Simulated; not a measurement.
# V4O12Mg2, PBE +U: a self-consistent calculation at fixed positions

Program: an electronic-structure code (development build), plane waves with its own PAW datasets. The cell matches entry 1522587 of the Crystallography Open Database, at 0.983 times its volume per atom.

## Input

Lengths are in Å, energies in eV and positions fractional. Keys for the starting density, mixing and convergence are left out.

```yaml
crystal:
  lattice:
    - [9.22456502, 0.0, 0.0]
    - [7.09403745, -1.74072781, -6.21427899]
    - [7.09403745, 1.74072781, -6.21427899]
  atoms:
    - { symbol: V, position: [0.47694, 0.3282, 0.3282] }
    - { symbol: V, position: [0.97694, 0.8282, 0.8282] }
    - { symbol: V, position: [0.02306, 0.1718, 0.1718] }
    - { symbol: V, position: [0.52306, 0.6718, 0.6718] }
    - { symbol: O, position: [0.0989, 0.8618, 0.8618] }
    - { symbol: O, position: [0.5989, 0.3618, 0.3618] }
    - { symbol: O, position: [0.4011, 0.6382, 0.6382] }
    - { symbol: O, position: [0.9011, 0.1382, 0.1382] }
    - { symbol: Mg, position: [0.0, 0.0, 0.0] }
    - { symbol: Mg, position: [0.5, 0.5, 0.5] }
    - { symbol: O, position: [0.4756, 0.2174, 0.2174] }
    - { symbol: O, position: [0.9756, 0.7174, 0.7174] }
    - { symbol: O, position: [0.0244, 0.2826, 0.2826] }
    - { symbol: O, position: [0.5244, 0.7826, 0.7826] }
    - { symbol: O, position: [0.20835, 0.44335, 0.44335] }
    - { symbol: O, position: [0.70835, 0.94335, 0.94335] }
    - { symbol: O, position: [0.29165, 0.05665, 0.05665] }
    - { symbol: O, position: [0.79165, 0.55665, 0.55665] }
kpoints:
  mp_grid: { grid: [3, 5, 5], shift: [0.5, 0.5, 0.5] }
magnetization:
  spin_polarized: false
scf:
  occupations: { method: fermi_dirac }
hamiltonian:
  pseudopotentials: { kind: paw }
  xc: pbe
  hubbard:
    projectors: all-electron-ortho-atomic
    sites: [{ species: V, l: d, u_eff: 2.12 }]
basis:
  ecutwfc: 420
```

## Result

- Free energy: -22311.4389 eV per cell, -1239.5244 eV per atom (its zero depends on the PAW datasets)
- Energy extrapolated to zero smearing: -22311.4389 eV per cell
- Valence electrons: 144
- k-points at the start of the run: 24
- Spin: not polarised

Electrons near each atom are the smooth valence density's integral over a sphere (radii in Å: V 1.40, O 0.95, Mg 1.40). The spheres may overlap, only waves up to 11 Å⁻¹ are summed, and the values aren't ionic charges.

| Atom | Electrons |
|---|---|
| V 1 | 14.54 |
| V 2 | 14.54 |
| V 3 | 14.54 |
| V 4 | 14.54 |
| O 5 | 5.75 |
| O 6 | 5.75 |
| O 7 | 5.75 |
| O 8 | 5.75 |
| Mg 9 | 9.38 |
| Mg 10 | 9.38 |
| O 11 | 5.80 |
| O 12 | 5.80 |
| O 13 | 5.80 |
| O 14 | 5.80 |
| O 15 | 5.76 |
| O 16 | 5.76 |
| O 17 | 5.76 |
| O 18 | 5.76 |

Eigenvalues of the Hubbard occupation matrices (for one spin):

- V 1 3d: 0.27 0.30 0.31 0.36 0.38
- V 2 3d: 0.27 0.30 0.31 0.36 0.38
- V 3 3d: 0.27 0.30 0.31 0.36 0.38
- V 4 3d: 0.27 0.30 0.31 0.36 0.38

Long-wave Fourier components of the smooth valence density, as its integral over the cell times exp(-iG·r), in electrons:

| h k l | d, Å | Re | Im |
|---|---|---|---|
| 0 1 1 | 6.214 | -14.6 | 0.00 |
| 2 2 2 | 4.363 | 15.7 | 0.00 |
| 2 1 1 | 4.283 | -18.6 | 0.00 |
| 1 0 1 | 3.225 | 26.7 | 0.00 |
| 1 1 0 | 3.225 | 26.7 | 0.00 |
| 2 3 3 | 3.126 | 47.1 | 0.00 |
| 0 2 2 | 3.107 | -0.84 | 0.00 |
| 1 1 2 | 3.042 | -29.9 | 0.00 |
| 1 2 1 | 3.042 | -29.9 | 0.00 |
| 2 0 0 | 3.039 | 53.0 | 0.00 |
| 1 0 -1 | 2.712 | 33.8 | 0.00 |
| 1 -1 0 | 2.712 | 33.8 | 0.00 |
| 1 2 3 | 2.412 | -7.16 | 0.00 |
| 1 3 2 | 2.412 | -7.16 | 0.00 |

This state isn't known to be the ground state.
